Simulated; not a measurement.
# BiN2Th2, a composed functional: a self-consistent calculation at fixed positions

Program: an electronic-structure code (development build), plane waves with its own PAW datasets. The cell is disordered. It was generated, and needn't be a real material.

## Input

Lengths are in Å, energies in eV and positions fractional. Keys for the starting density, mixing and convergence are left out.

```yaml
crystal:
  lattice:
    - [5.087417, 0.352792, -1.084859]
    - [-1.579811, 4.512383, -0.489092]
    - [0.478694, 0.060089, 5.330197]
  atoms:
    - { symbol: Bi, position: [0.086828, 0.253707, 0.727059] }
    - { symbol: "N", position: [0.600138, 0.234991, 0.011246] }
    - { symbol: "N", position: [0.59632, 0.66705, 0.039423] }
    - { symbol: Th, position: [0.640685, 0.583343, 0.536164] }
    - { symbol: Th, position: [0.149177, 0.83955, 0.15531] }
kpoints:
  mp_grid: { grid: [4, 4, 4], shift: [0.5, 0.0, 0.5] }
magnetization:
  spin_polarized: false
scf:
  occupations: { method: fermi_dirac, width: 0.1097 }
  lower_state_search: "off"
hamiltonian:
  pseudopotentials: { kind: paw }
  xc: { exchange: r2scan, correlation: pbe }
basis:
  ecutwfc: 500
```

## Result

- Free energy: -39661.7471 eV per cell, -7932.3494 eV per atom (its zero depends on the PAW datasets)
- Energy extrapolated to zero smearing: -39661.6737 eV per cell
- Valence electrons: 49
- k-points at the start of the run: 32
- Spin: not polarised

Electrons near each atom are the smooth valence density's integral over a sphere (radii in Å: Bi 1.40, N 1.02, Th 1.40). The spheres may overlap, only waves up to 11 Å⁻¹ are summed, and the values aren't ionic charges.

| Atom | Electrons |
|---|---|
| Bi 1 | 12.96 |
| N 2 | 4.37 |
| N 3 | 4.55 |
| Th 4 | 8.41 |
| Th 5 | 8.39 |

Long-wave Fourier components of the smooth valence density, as the integral over the cell of the density times exp(-iG·r), in electrons:

| h k l | d, Å | Re | Im |
|---|---|---|---|
| 0 0 1 | 5.251 | 3.86 | 5.68 |
| 1 0 0 | 5.007 | 2.44 | -1.12 |
| 0 1 0 | 4.614 | -4.30 | -2.37 |
| 1 0 -1 | 3.937 | -3.31 | -7.63 |
| 1 -1 0 | 3.926 | 9.32 | 0.07 |
| 0 1 -1 | 3.765 | -8.66 | 4.06 |
| 1 0 1 | 3.375 | -1.24 | 4.97 |
| 0 1 1 | 3.229 | 15.1 | -1.85 |
| 1 -1 1 | 3.161 | -14.3 | 2.68 |
| 1 -1 -1 | 3.128 | 5.21 | -8.46 |
| 1 1 0 | 3.031 | 1.59 | -10.7 |
| 1 1 -1 | 2.877 | -3.36 | 10.7 |
| 0 0 2 | 2.625 | 0.53 | -7.54 |
| 2 0 0 | 2.503 | 3.41 | -15.4 |

This state isn't known to be the ground state.
